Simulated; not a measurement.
# Rb2Pt3S4, PBE: a self-consistent calculation at fixed positions

Program: an electronic-structure code (development build), plane waves with its own PAW datasets. The cell is disordered. It was generated, and needn't be a real material.

## Input

Lengths are in Å, energies in eV and positions fractional. Keys for the starting density, mixing and convergence are left out.

```yaml
crystal:
  lattice:
    - [7.216209, -1.062969, 0.559613]
    - [-0.234731, 6.487711, -0.403473]
    - [-0.56709, -0.917811, 5.593308]
  atoms:
    - { symbol: Rb, position: [0.886588, 0.318419, 0.210431] }
    - { symbol: Rb, position: [0.963024, 0.758508, 0.814745] }
    - { symbol: Pt, position: [0.313902, 0.599688, 0.105792] }
    - { symbol: S, position: [0.520745, 0.612856, 0.509464] }
    - { symbol: S, position: [0.178448, 0.359662, 0.664788] }
    - { symbol: S, position: [0.774279, 0.849233, 0.339127] }
    - { symbol: S, position: [0.578362, 0.896831, 0.996481] }
    - { symbol: Pt, position: [0.191693, 0.9799, 0.369277] }
    - { symbol: Pt, position: [0.348308, 0.159724, 0.949507] }
kpoints:
  mp_grid: { grid: [3, 3, 3], shift: [0.5, 0.5, 0.5] }
magnetization:
  spin_polarized: false
scf:
  occupations: { method: fermi_dirac }
  lower_state_search: "off"
hamiltonian:
  pseudopotentials: { kind: paw }
  xc: pbe
basis:
  ecutwfc: 420
```

## Result

- Free energy: -47709.5901 eV per cell, -5301.0656 eV per atom (its zero depends on the PAW datasets)
- Energy extrapolated to zero smearing: -47709.4600 eV per cell
- Valence electrons: 96
- k-points at the start of the run: 14
- Spin: not polarised

Electrons near each atom are the smooth valence density's integral over a sphere (radii in Å: Rb 1.40, Pt 1.40, S 1.32). The spheres may overlap, only waves up to 11 Å⁻¹ are summed, and the values aren't ionic charges.

| Atom | Electrons |
|---|---|
| Rb 1 | 7.47 |
| Rb 2 | 7.49 |
| Pt 3 | 16.63 |
| S 4 | 4.92 |
| S 5 | 5.07 |
| S 6 | 5.05 |
| S 7 | 5.03 |
| Pt 8 | 16.60 |
| Pt 9 | 16.59 |

Long-wave Fourier components of the smooth valence density, as its integral over the cell times exp(-iG·r), in electrons:

| h k l | d, Å | Re | Im |
|---|---|---|---|
| 1 0 0 | 7.183 | -3.61 | -33.5 |
| 0 1 0 | 6.233 | 8.82 | 4.97 |
| 0 0 1 | 5.554 | 15.6 | -15.9 |
| 1 -1 0 | 5.224 | 9.68 | -4.75 |
| 0 1 -1 | 4.696 | -10.2 | -2.84 |
| 1 0 -1 | 4.486 | -7.87 | -8.34 |
| 1 1 0 | 4.319 | -2.77 | -3.97 |
| 1 0 1 | 4.308 | -17.7 | -10.7 |
| 1 -1 1 | 4.140 | 0.14 | 10.7 |
| 0 1 1 | 3.754 | -1.14 | -6.89 |
| 1 1 -1 | 3.750 | 2.07 | 33.0 |
| 2 0 0 | 3.591 | -17.0 | 14.3 |
| 1 -1 -1 | 3.540 | -13.5 | -1.29 |
| 2 -1 0 | 3.404 | -12.8 | -13.0 |

This state isn't known to be the ground state.
